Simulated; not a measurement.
# O8La4Au, PBE: a self-consistent calculation at fixed positions

Program: an electronic-structure code (development build), plane waves with its own PAW datasets. The cell is a crystal's, with a point defect. It was generated, and needn't be a real material.

## Input

Lengths are in Å, energies in eV and positions fractional. Keys for the starting density, mixing and convergence are left out.

```yaml
crystal:
  lattice:
    - [-5.850698, -0.001856, 0.106323]
    - [-0.001854, -5.662186, 0.047602]
    - [-0.113967, 2.779599, 6.09335]
  atoms:
    - { symbol: O, position: [0.755261, 0.75628, 0.99406] }
    - { symbol: O, position: [0.248983, 0.228158, 0.996572] }
    - { symbol: O, position: [0.723522, 0.258664, 0.012353] }
    - { symbol: O, position: [0.22496, 0.734936, 0.019868] }
    - { symbol: La, position: [0.018749, 0.16278, 0.306765] }
    - { symbol: La, position: [0.995434, 0.823314, 0.69854] }
    - { symbol: La, position: [0.487344, 0.36114, 0.705456] }
    - { symbol: La, position: [0.520622, 0.606332, 0.285328] }
    - { symbol: Au, position: [0.491439, 0.968755, 0.988313] }
    - { symbol: O, position: [0.769415, 0.9832, 0.478695] }
    - { symbol: O, position: [0.26166, 0.483747, 0.467985] }
    - { symbol: O, position: [0.236406, 0.970622, 0.509343] }
    - { symbol: O, position: [0.74022, 0.47833, 0.488643] }
kpoints:
  mp_grid: { grid: [3, 4, 3], shift: [0.5, 0.5, 0.5] }
magnetization:
  spin_polarized: false
scf:
  occupations: { method: fermi_dirac }
  lower_state_search: "off"
hamiltonian:
  pseudopotentials: { kind: paw }
  xc: pbe
basis:
  ecutwfc: 420
```

## Result

- Free energy: -42702.5790 eV per cell, -3284.8138 eV per atom (its zero depends on the PAW datasets)
- Energy extrapolated to zero smearing: -42702.4532 eV per cell
- Valence electrons: 111
- k-points at the start of the run: 18
- Spin: not polarised

Electrons near each atom are the smooth valence density's integral over a sphere (radii in Å: O 0.95, La 1.40, Au 1.40). The spheres may overlap, only waves up to 11 Å⁻¹ are summed, and the values aren't ionic charges.

| Atom | Electrons |
|---|---|
| O 1 | 5.60 |
| O 2 | 5.58 |
| O 3 | 5.59 |
| O 4 | 5.53 |
| La 5 | 8.38 |
| La 6 | 8.30 |
| La 7 | 8.23 |
| La 8 | 8.42 |
| Au 9 | 18.19 |
| O 10 | 5.64 |
| O 11 | 5.77 |
| O 12 | 5.65 |
| O 13 | 5.76 |

Long-wave Fourier components of the smooth valence density, as its integral over the cell times exp(-iG·r), in electrons:

| h k l | d, Å | Re | Im |
|---|---|---|---|
| 0 0 1 | 6.113 | 6.86 | -1.69 |
| 1 0 0 | 5.848 | -15.7 | -1.22 |
| 0 1 0 | 5.171 | 12.1 | 2.64 |
| 0 1 -1 | 5.105 | 18.1 | 0.43 |
| 1 0 1 | 4.306 | -15.4 | -1.55 |
| 1 0 -1 | 4.150 | -16.0 | 0.21 |
| 1 1 0 | 3.904 | 1.14 | -1.18 |
| 1 -1 1 | 3.875 | -1.66 | -1.08 |
| 1 -1 0 | 3.844 | 2.84 | -1.94 |
| 1 1 -1 | 3.817 | -3.07 | 0.68 |
| 0 1 1 | 3.334 | 10.8 | 4.96 |
| 0 1 -2 | 3.282 | 12.4 | 2.14 |
| 0 0 2 | 3.057 | 33.5 | 3.42 |
| 1 1 1 | 2.935 | -26.2 | -4.25 |

This state isn't known to be the ground state.
